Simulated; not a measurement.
# Li4S2O8, PBEsol: a self-consistent calculation at fixed positions

Program: an electronic-structure code (development build), plane waves with its own PAW datasets. The cell matches entry 1544345 of the Crystallography Open Database, at 1.027 times its volume per atom.

## Input

Lengths are in Å, energies in eV and positions fractional. Keys for the starting density, mixing and convergence are left out.

```yaml
crystal:
  lattice:
    - [2.696709, 4.001927, 0.0]
    - [2.696709, -4.001927, 0.0]
    - [0.0, 0.0, -6.083587]
  atoms:
    - { symbol: Li, position: [0.5, 0.5, 0.0] }
    - { symbol: Li, position: [0.5, 0.5, 0.5] }
    - { symbol: Li, position: [0.195, 0.805, 0.75] }
    - { symbol: Li, position: [0.805, 0.195, 0.25] }
    - { symbol: S, position: [0.857, 0.143, 0.75] }
    - { symbol: S, position: [0.143, 0.857, 0.25] }
    - { symbol: O, position: [0.246, 0.754, 0.4425] }
    - { symbol: O, position: [0.754, 0.246, 0.9425] }
    - { symbol: O, position: [0.754, 0.246, 0.5575] }
    - { symbol: O, position: [0.246, 0.754, 0.0575] }
    - { symbol: O, position: [0.7354, 0.8134, 0.75] }
    - { symbol: O, position: [0.2646, 0.1866, 0.25] }
    - { symbol: O, position: [0.8134, 0.7354, 0.25] }
    - { symbol: O, position: [0.1866, 0.2646, 0.75] }
kpoints:
  mp_grid: { grid: [4, 4, 3], shift: [0.5, 0.5, 0.5] }
magnetization:
  spin_polarized: false
scf:
  occupations: { method: fermi_dirac }
  lower_state_search: "off"
hamiltonian:
  pseudopotentials: { kind: paw }
  xc: pbesol
basis:
  ecutwfc: 420
```

## Result

- Free energy: -7074.8119 eV per cell, -505.3437 eV per atom (its zero depends on the PAW datasets)
- Energy extrapolated to zero smearing: -7074.8119 eV per cell
- Valence electrons: 72
- k-points at the start of the run: 12
- Spin: not polarised

Electrons near each atom are the smooth valence density's integral over a sphere (radii in Å: Li 1.40, S 1.32, O 0.95). The spheres may overlap, only waves up to 11 Å⁻¹ are summed, and the values aren't ionic charges.

| Atom | Electrons |
|---|---|
| Li 1 | 3.18 |
| Li 2 | 3.18 |
| Li 3 | 3.29 |
| Li 4 | 3.29 |
| S 5 | 10.77 |
| S 6 | 10.77 |
| O 7 | 6.04 |
| O 8 | 6.04 |
| O 9 | 6.04 |
| O 10 | 6.04 |
| O 11 | 5.97 |
| O 12 | 5.97 |
| O 13 | 5.97 |
| O 14 | 5.97 |

Long-wave Fourier components of the smooth valence density, as the integral over the cell of the density times exp(-iG·r), in electrons:

| h k l | d, Å | Re | Im |
|---|---|---|---|
| 0 1 0 | 4.473 | 5.35 | 0.00 |
| 1 0 0 | 4.473 | 5.35 | 0.00 |
| 1 -1 0 | 4.002 | -2.93 | 0.00 |
| 0 1 1 | 3.604 | 8.56 | 0.00 |
| 0 1 -1 | 3.604 | -8.56 | 0.00 |
| 1 0 1 | 3.604 | -8.56 | 0.00 |
| 1 0 -1 | 3.604 | 8.56 | 0.00 |
| 1 -1 1 | 3.343 | -12.0 | 0.00 |
| 1 -1 -1 | 3.343 | 12.0 | 0.00 |
| 0 0 2 | 3.042 | -8.85 | 0.00 |
| 1 1 0 | 2.697 | 11.4 | 0.00 |
| 0 1 2 | 2.515 | -8.57 | 0.00 |
| 0 1 -2 | 2.515 | -8.57 | 0.00 |
| 1 0 2 | 2.515 | -8.57 | 0.00 |

This state isn't known to be the ground state.
